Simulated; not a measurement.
# Hg3Pt2S8F2, PBE: a self-consistent calculation at fixed positions

Program: an electronic-structure code (development build), plane waves with its own PAW datasets. The cell is a slab in vacuum. It was generated, and needn't be a real material.

## Input

Lengths are in Å, energies in eV and positions fractional. Keys for the starting density, mixing and convergence are left out.

```yaml
crystal:
  lattice:
    - [8.795956, 0.0, 0.0]
    - [3.489745, -9.766444, 0.0]
    - [0.0, 0.0, 13.728566]
  atoms:
    - { symbol: Hg, position: [0.569227, 0.5846, 0.124226] }
    - { symbol: Hg, position: [0.071974, 0.588018, 0.139511] }
    - { symbol: Hg, position: [0.836591, 0.120871, 0.174513] }
    - { symbol: Pt, position: [0.730195, 0.839257, 0.155091] }
    - { symbol: Pt, position: [0.962745, 0.28199, 0.033505] }
    - { symbol: S, position: [0.347102, 0.551505, 0.035886] }
    - { symbol: S, position: [0.883435, 0.481627, 0.05775] }
    - { symbol: S, position: [0.627794, 0.052138, 0.189442] }
    - { symbol: S, position: [0.022178, 0.171715, 0.150135] }
    - { symbol: S, position: [0.537675, 0.797352, 0.079955] }
    - { symbol: S, position: [0.592777, 0.402364, 0.210952] }
    - { symbol: S, position: [0.926948, 0.808077, 0.091844] }
    - { symbol: S, position: [0.220218, 0.394432, 0.2083] }
    - { symbol: F, position: [0.237095, 0.879565, 0.160152] }
    - { symbol: F, position: [0.441835, 0.262509, 0.04736] }
kpoints:
  mp_grid: { grid: [2, 2, 1], shift: [0.5, 0.5, 0.0] }
magnetization:
  spin_polarized: false
scf:
  occupations: { method: fermi_dirac }
  lower_state_search: "off"
hamiltonian:
  pseudopotentials: { kind: paw }
  xc: pbe
basis:
  ecutwfc: 420
```

## Result

- Free energy: -75301.2199 eV per cell, -5020.0813 eV per atom (its zero depends on the PAW datasets)
- Energy extrapolated to zero smearing: -75300.9690 eV per cell
- Valence electrons: 158
- k-points at the start of the run: 2
- Spin: not polarised

Electrons near each atom are the smooth valence density's integral over a sphere (radii in Å: Hg 1.40, Pt 1.40, S 1.32, F 0.96). The spheres may overlap, only waves up to 11 Å⁻¹ are summed, and the values aren't ionic charges.

| Atom | Electrons |
|---|---|
| Hg 1 | 18.98 |
| Hg 2 | 18.87 |
| Hg 3 | 19.31 |
| Pt 4 | 17.83 |
| Pt 5 | 17.64 |
| S 6 | 4.99 |
| S 7 | 5.77 |
| S 8 | 5.61 |
| S 9 | 6.76 |
| S 10 | 5.53 |
| S 11 | 5.23 |
| S 12 | 6.26 |
| S 13 | 5.12 |
| F 14 | 6.52 |
| F 15 | 6.48 |

Long-wave Fourier components of the smooth valence density, as its integral over the cell times exp(-iG·r), in electrons:

| h k l | d, Å | Re | Im |
|---|---|---|---|
| 0 0 1 | 13.729 | 102 | -102 |
| 0 1 0 | 9.766 | -16.7 | 0.31 |
| 1 0 0 | 8.283 | 16.0 | 29.9 |
| 0 1 1 | 7.958 | -10.3 | 3.10 |
| 0 1 -1 | 7.958 | -23.7 | -3.92 |
| 1 1 0 | 7.729 | 5.58 | 1.16 |
| 1 0 1 | 7.092 | 35.7 | 8.55 |
| 1 0 -1 | 7.092 | -10.9 | 24.3 |
| 0 0 2 | 6.864 | -3.10 | -109 |
| 1 1 1 | 6.735 | 10.2 | -12.9 |
| 1 1 -1 | 6.735 | -8.59 | -1.11 |
| 0 1 2 | 5.616 | -1.84 | 1.10 |
| 0 1 -2 | 5.616 | -30.8 | -17.7 |
| 1 -1 0 | 5.473 | 3.36 | 37.2 |

This state isn't known to be the ground state.
